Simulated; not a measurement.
# As2I2F2, BLYP: a self-consistent calculation at fixed positions

Program: an electronic-structure code (development build), plane waves with its own PAW datasets. The cell is a known structure type with other elements put in, then strained and with its atoms displaced. It was generated, and needn't be a real material.

## Input

Lengths are in Å, energies in eV and positions fractional. Keys for the starting density, mixing and convergence are left out.

```yaml
crystal:
  lattice:
    - [4.072168, -0.080647, 0.048115]
    - [-0.080647, 3.975937, -0.072543]
    - [0.099923, -0.150653, 8.208836]
  atoms:
    - { symbol: As, position: [0.254443, 0.243721, 0.165495] }
    - { symbol: As, position: [0.743648, 0.755993, 0.841213] }
    - { symbol: I, position: [0.24409, 0.25717, 0.66923] }
    - { symbol: I, position: [0.75754, 0.750723, 0.333768] }
    - { symbol: F, position: [0.749583, 0.24978, 0.002947] }
    - { symbol: F, position: [0.254166, 0.759648, 0.006341] }
kpoints:
  mp_grid: { grid: [5, 5, 3], shift: [0.0, 0.5, 0.0] }
magnetization:
  spin_polarized: false
scf:
  occupations: { method: methfessel_paxton, width: 0.0339 }
  lower_state_search: "off"
hamiltonian:
  pseudopotentials: { kind: paw }
  xc: blyp
basis:
  ecutwfc: 420
```

## Result

- Free energy: -26413.0395 eV per cell, -4402.1732 eV per atom (its zero depends on the PAW datasets)
- Energy extrapolated to zero smearing: -26413.0393 eV per cell
- Valence electrons: 78
- k-points at the start of the run: 38
- Spin: not polarised

Electrons near each atom are the smooth valence density's integral over a sphere (radii in Å: As 1.40, I 1.40, F 0.96). The spheres may overlap, only waves up to 11 Å⁻¹ are summed, and the values aren't ionic charges.

| Atom | Electrons |
|---|---|
| As 1 | 13.43 |
| As 2 | 13.42 |
| I 3 | 15.05 |
| I 4 | 15.05 |
| F 5 | 6.63 |
| F 6 | 6.63 |

Long-wave Fourier components of the smooth valence density, as its integral over the cell times exp(-iG·r), in electrons:

| h k l | d, Å | Re | Im |
|---|---|---|---|
| 0 0 1 | 8.203 | 12.7 | -0.56 |
| 0 0 2 | 4.102 | -11.1 | -0.03 |
| 1 0 0 | 4.069 | 0.11 | 0.00 |
| 0 1 0 | 3.972 | 0.74 | 0.01 |
| 1 0 1 | 3.679 | 0.43 | 0.01 |
| 0 1 -1 | 3.626 | -0.63 | 0.72 |
| 1 0 -1 | 3.612 | -2.42 | 0.41 |
| 0 1 1 | 3.525 | 2.50 | -0.35 |
| 1 0 2 | 2.922 | -34.7 | 1.06 |
| 0 1 -2 | 2.906 | 34.0 | 0.62 |
| 1 -1 0 | 2.900 | 28.3 | 0.30 |
| 1 0 -2 | 2.856 | 33.6 | 1.06 |
| 0 1 2 | 2.803 | -32.7 | 1.37 |
| 1 1 0 | 2.788 | -27.4 | 0.01 |

This state isn't known to be the ground state.
